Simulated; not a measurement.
# Zn2Fe2F8, PBE: a self-consistent calculation at fixed positions

Program: an electronic-structure code (development build), plane waves with its own PAW datasets. The cell is a known structure type with other elements put in, at an estimated volume. It was generated, and needn't be a real material.

## Input

Lengths are in Å, energies in eV and positions fractional. Keys for the starting density, mixing and convergence are left out.

```yaml
crystal:
  lattice:
    - [3.38819054, 3.38819054, 0.0]
    - [3.38819054, -3.38819054, 0.0]
    - [0.0, 0.0, 5.97860715]
  atoms:
    - { symbol: Zn, position: [0.0, 0.0, 0.0] }
    - { symbol: Zn, position: [0.5, 0.5, 0.0] }
    - { symbol: Fe, position: [0.0, 0.5, 0.5] }
    - { symbol: Fe, position: [0.5, 0.0, 0.5] }
    - { symbol: F, position: [0.25, 0.25, 0.5] }
    - { symbol: F, position: [0.75, 0.75, 0.5] }
    - { symbol: F, position: [0.25, 0.75, 0.5] }
    - { symbol: F, position: [0.75, 0.25, 0.5] }
    - { symbol: F, position: [0.0, 0.5, 0.215] }
    - { symbol: F, position: [0.5, 0.0, 0.215] }
    - { symbol: F, position: [0.0, 0.5, 0.785] }
    - { symbol: F, position: [0.5, 0.0, 0.785] }
kpoints:
  mp_grid: { grid: [4, 4, 3], shift: [0.0, 0.0, 0.5] }
magnetization:
  spin_polarized: true
  magnetic_field: -3.25
scf:
  occupations: { method: methfessel_paxton, width: 0.0128 }
hamiltonian:
  pseudopotentials: { kind: paw }
  xc: pbe
basis:
  ecutwfc: 420
```

## Result

- Free energy: -22058.2373 eV per cell, -1838.1864 eV per atom (its zero depends on the PAW datasets)
- Energy extrapolated to zero smearing: -22058.2373 eV per cell
- Valence electrons: 112
- k-points at the start of the run: 12
- Spin: collinear
- Total spin moment of the cell: about -1.6 μB

Electrons near each atom are the smooth valence density's integral over a sphere (radii in Å: Zn 1.40, Fe 1.40, F 0.96). The spheres may overlap, only waves up to 11 Å⁻¹ are summed, and the values aren't ionic charges. The spin moments are the program's own, from other spheres that don't overlap.

| Atom | Electrons | Spin moment, μB |
|---|---|---|
| Zn 1 | 10.65 | 0.10 |
| Zn 2 | 10.65 | 0.10 |
| Fe 3 | 20.05 | -0.77 |
| Fe 4 | 20.05 | -0.77 |
| F 5 | 6.94 | -0.04 |
| F 6 | 6.94 | -0.04 |
| F 7 | 6.94 | -0.04 |
| F 8 | 6.94 | -0.04 |
| F 9 | 6.77 | 0.01 |
| F 10 | 6.77 | 0.01 |
| F 11 | 6.77 | 0.01 |
| F 12 | 6.77 | 0.01 |

Long-wave Fourier components of the smooth valence density, as its integral over the cell times exp(-iG·r), in electrons:

| h k l | d, Å | Re | Im |
|---|---|---|---|
| 0 0 1 | 5.979 | -27.8 | 0.00 |
| 1 1 0 | 3.388 | -29.3 | 0.00 |
| 1 -1 0 | 3.388 | -29.3 | 0.00 |
| 0 0 2 | 2.989 | 41.2 | 0.00 |
| 1 1 1 | 2.948 | 34.2 | 0.00 |
| 1 1 -1 | 2.948 | 34.2 | 0.00 |
| 1 -1 1 | 2.948 | 34.2 | 0.00 |
| 1 -1 -1 | 2.948 | 34.2 | 0.00 |
| 0 2 0 | 2.396 | 34.2 | 0.00 |
| 2 0 0 | 2.396 | 34.2 | 0.00 |
| 1 1 2 | 2.242 | 11.7 | 0.00 |
| 1 1 -2 | 2.242 | 11.7 | 0.00 |
| 1 -1 2 | 2.242 | 11.7 | 0.00 |
| 1 -1 -2 | 2.242 | 11.7 | 0.00 |

This state isn't known to be the ground state.
